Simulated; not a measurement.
# Mo4Ni8, PBE: a self-consistent calculation at fixed positions

Program: an electronic-structure code (development build), plane waves with its own PAW datasets. The cell is a known structure type with other elements put in, then strained and with its atoms displaced. It was generated, and needn't be a real material.

## Input

Lengths are in Å, energies in eV and positions fractional. Keys for the starting density, mixing and convergence are left out.

```yaml
crystal:
  lattice:
    - [4.502183, 0.044518, -0.001723]
    - [-2.212538, 3.875217, 0.026893]
    - [-0.002864, 0.049952, 7.710125]
  atoms:
    - { symbol: Mo, position: [0.281107, 0.678181, 0.571835] }
    - { symbol: Mo, position: [0.692489, 0.281508, 0.038197] }
    - { symbol: Mo, position: [0.319474, 0.648543, 0.917482] }
    - { symbol: Mo, position: [0.650724, 0.298982, 0.415846] }
    - { symbol: Ni, position: [0.992734, 0.02526, 0.497799] }
    - { symbol: Ni, position: [0.006006, 0.93055, 0.019573] }
    - { symbol: Ni, position: [0.191191, 0.347645, 0.2295] }
    - { symbol: Ni, position: [0.858638, 0.179567, 0.751978] }
    - { symbol: Ni, position: [0.578336, 0.782843, 0.260607] }
    - { symbol: Ni, position: [0.765297, 0.602474, 0.74816] }
    - { symbol: Ni, position: [0.106332, 0.785221, 0.250458] }
    - { symbol: Ni, position: [0.362422, 0.135218, 0.778126] }
kpoints:
  mp_grid: { grid: [5, 5, 3], shift: [0.5, 0.5, 0.5] }
magnetization:
  spin_polarized: false
scf:
  occupations: { method: fermi_dirac }
  lower_state_search: "off"
hamiltonian:
  pseudopotentials: { kind: paw }
  xc: pbe
basis:
  ecutwfc: 420
```

## Result

- Free energy: -66536.8510 eV per cell, -5544.7376 eV per atom (its zero depends on the PAW datasets)
- Energy extrapolated to zero smearing: -66536.5875 eV per cell
- Valence electrons: 200
- k-points at the start of the run: 38
- Spin: not polarised

Electrons near each atom are the smooth valence density's integral over a sphere (radii in Å: Mo 1.40, Ni 1.38). The spheres may overlap, only waves up to 11 Å⁻¹ are summed, and the values aren't ionic charges.

| Atom | Electrons |
|---|---|
| Mo 1 | 12.93 |
| Mo 2 | 13.06 |
| Mo 3 | 13.10 |
| Mo 4 | 12.88 |
| Ni 5 | 18.26 |
| Ni 6 | 18.62 |
| Ni 7 | 18.91 |
| Ni 8 | 18.70 |
| Ni 9 | 18.91 |
| Ni 10 | 18.75 |
| Ni 11 | 18.82 |
| Ni 12 | 18.96 |

Long-wave Fourier components of the smooth valence density, as the integral over the cell of the density times exp(-iG·r), in electrons:

| h k l | d, Å | Re | Im |
|---|---|---|---|
| 0 0 1 | 7.710 | 4.89 | -0.02 |
| 1 0 0 | 3.932 | 20.4 | -2.30 |
| 0 1 0 | 3.897 | 15.9 | 3.03 |
| 1 -1 0 | 3.865 | 11.5 | -3.15 |
| 0 0 2 | 3.855 | -35.0 | 4.93 |
| 1 0 1 | 3.511 | -17.6 | -6.46 |
| 0 1 1 | 3.496 | 17.9 | 3.35 |
| 1 0 -1 | 3.494 | 16.6 | 1.16 |
| 1 -1 -1 | 3.465 | -15.0 | -2.57 |
| 0 1 -1 | 3.459 | -20.2 | -0.27 |
| 1 -1 1 | 3.445 | 14.1 | -12.5 |
| 1 0 2 | 2.761 | 11.8 | -11.0 |
| 0 1 2 | 2.759 | 20.1 | -0.54 |
| 1 0 -2 | 2.745 | 16.6 | 13.3 |

This state isn't known to be the ground state. Spin polarisation was switched off, and a magnetic state may lie much lower.
